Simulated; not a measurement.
# Bi2O4ISm, PBE +U: a self-consistent calculation at fixed positions

Program: an electronic-structure code (development build), plane waves with its own PAW datasets. The cell matches entry 1526539 of the Crystallography Open Database, at 1.026 times its volume per atom.

## Input

Lengths are in Å, energies in eV and positions fractional. Keys for the starting density, mixing and convergence are left out.

```yaml
crystal:
  lattice:
    - [3.971973, 0.0, 0.0]
    - [0.0, 3.971973, 0.0]
    - [0.0, 0.0, 9.678048]
  symmetry: { detect: false, time_reversal: true }
  atoms:
    - { symbol: Bi, position: [0.5, 0.5, 0.7386] }
    - { symbol: Bi, position: [0.5, 0.5, 0.2614] }
    - { symbol: O, position: [0.5, 0.0, 0.855] }
    - { symbol: O, position: [0.0, 0.5, 0.855] }
    - { symbol: O, position: [0.5, 0.0, 0.145] }
    - { symbol: O, position: [0.0, 0.5, 0.145] }
    - { symbol: I, position: [0.0, 0.0, 0.5] }
    - { symbol: Sm, position: [0.0, 0.0, 0.0], spin: 5.0 }
kpoints:
  mp_grid: { grid: [5, 5, 2], shift: [0.0, 0.0, 0.5] }
magnetization:
  spin_polarized: true
scf:
  occupations: { method: fermi_dirac }
hamiltonian:
  pseudopotentials: { kind: paw }
  xc: pbe
  hubbard:
    sites: [{ species: Sm, l: f, u_eff: 6.85 }]
    projectors: all-electron-ortho-atomic
basis:
  ecutwfc: 420
```

## Result

- Free energy: -42823.8053 eV per cell, -5352.9757 eV per atom (its zero depends on the PAW datasets)
- Energy extrapolated to zero smearing: -42823.8053 eV per cell
- Valence electrons: 87
- k-points at the start of the run: 25
- Spin: collinear
- Total spin moment of the cell: about 5.0 μB

Electrons near each atom are the smooth valence density's integral over a sphere (radii in Å: Bi 1.40, O 0.95, I 1.40, Sm 1.40). The spheres may overlap, only waves up to 11 Å⁻¹ are summed, and the values aren't ionic charges. The spin moments are the program's own, from other spheres that don't overlap.

| Atom | Electrons | Spin moment, μB |
|---|---|---|
| Bi 1 | 12.66 | 0.00 |
| Bi 2 | 12.66 | 0.00 |
| O 3 | 5.67 | -0.01 |
| O 4 | 5.67 | -0.02 |
| O 5 | 5.67 | -0.01 |
| O 6 | 5.67 | -0.02 |
| I 7 | 15.12 | 0.00 |
| Sm 8 | 13.61 | 4.91 |

Eigenvalues of the Hubbard occupation matrices (spin up; spin down):

- Sm 8 4f: 0.01 0.04 1.00 1.00 1.00 1.00 1.00; 0.00 0.00 0.00 0.01 0.01 0.01 0.02

Long-wave Fourier components of the smooth valence density, as its integral over the cell times exp(-iG·r), in electrons:

| h k l | d, Å | Re | Im |
|---|---|---|---|
| 0 0 1 | 9.678 | 11.2 | 0.00 |
| 0 0 2 | 4.839 | -1.87 | 0.00 |
| 0 1 0 | 3.972 | 3.41 | 0.00 |
| 1 0 0 | 3.972 | 3.42 | 0.00 |
| 0 1 1 | 3.675 | -0.13 | 0.00 |
| 0 1 -1 | 3.675 | -0.12 | 0.00 |
| 1 0 1 | 3.675 | -0.12 | 0.00 |
| 1 0 -1 | 3.675 | -0.12 | 0.00 |
| 0 0 3 | 3.226 | -15.3 | 0.00 |
| 0 1 2 | 3.070 | 35.0 | 0.00 |
| 0 1 -2 | 3.070 | 35.0 | 0.00 |
| 1 0 2 | 3.070 | 35.0 | 0.00 |
| 1 0 -2 | 3.070 | 35.0 | 0.00 |
| 1 1 0 | 2.809 | 14.8 | 0.00 |

This state isn't known to be the ground state. An open f shell has many self-consistent states, and a run often ends in a higher one.
